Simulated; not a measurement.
# Mn2Se2, r2SCAN0: a self-consistent calculation at fixed positions

Program: an electronic-structure code (development build), plane waves with its own PAW datasets. The cell is a known structure type with other elements put in, at an estimated volume. It was generated, and needn't be a real material.

## Input

Lengths are in Å, energies in eV and positions fractional. Keys for the starting density, mixing and convergence are left out.

```yaml
crystal:
  lattice:
    - [3.744498, 0.0, 0.0]
    - [-1.872249, 3.242833, 0.0]
    - [0.0, 0.0, 6.117843]
  atoms:
    - { symbol: Mn, position: [0.0, 0.0, 0.0], spin: 4.5 }
    - { symbol: Mn, position: [0.0, 0.0, 0.5], spin: 4.5 }
    - { symbol: Se, position: [0.33333, 0.66667, 0.25] }
    - { symbol: Se, position: [0.66666, 0.33333, 0.75] }
kpoints:
  mp_grid: { grid: [6, 6, 3], shift: [0, 0, 0] }
magnetization:
  spin_polarized: true
scf:
  occupations: { method: fermi_dirac }
hamiltonian:
  pseudopotentials: { kind: paw }
  xc: r2scan0
basis:
  ecutwfc: 500
```

## Result

- Free energy: -18764.8874 eV per cell, -4691.2218 eV per atom (its zero depends on the PAW datasets)
- Energy extrapolated to zero smearing: -18764.8874 eV per cell
- Valence electrons: 62
- k-points at the start of the run: 14
- Spin: collinear
- Total spin moment of the cell: about 0.0 μB

Electrons near each atom are the smooth valence density's integral over a sphere (radii in Å: Mn 1.40, Se 1.40). The spheres may overlap, only waves up to 11 Å⁻¹ are summed, and the values aren't ionic charges. The spin moments are the program's own, from other spheres that don't overlap.

| Atom | Electrons | Spin moment, μB |
|---|---|---|
| Mn 1 | 14.02 | -4.44 |
| Mn 2 | 14.02 | 4.44 |
| Se 3 | 15.36 | 0.00 |
| Se 4 | 15.36 | 0.00 |

Long-wave Fourier components of the smooth valence density, as its integral over the cell times exp(-iG·r), in electrons:

| h k l | d, Å | Re | Im |
|---|---|---|---|
| 0 1 0 | 3.243 | 10.0 | 0.00 |
| 1 0 0 | 3.243 | 10.0 | 0.00 |
| 1 -1 0 | 3.243 | 10.0 | 0.00 |
| 0 0 2 | 3.059 | -1.35 | 0.00 |
| 0 1 1 | 2.865 | 18.4 | 0.00 |
| 0 1 -1 | 2.865 | -18.4 | 0.00 |
| 1 0 1 | 2.865 | -18.4 | 0.00 |
| 1 0 -1 | 2.865 | 18.4 | 0.00 |
| 1 -1 1 | 2.865 | 18.4 | 0.00 |
| 1 -1 -1 | 2.865 | -18.4 | 0.00 |
| 0 1 2 | 2.225 | 25.3 | 0.00 |
| 0 1 -2 | 2.225 | 25.3 | 0.00 |
| 1 0 2 | 2.225 | 25.3 | 0.00 |
| 1 0 -2 | 2.225 | 25.3 | 0.00 |

This state isn't known to be the ground state.
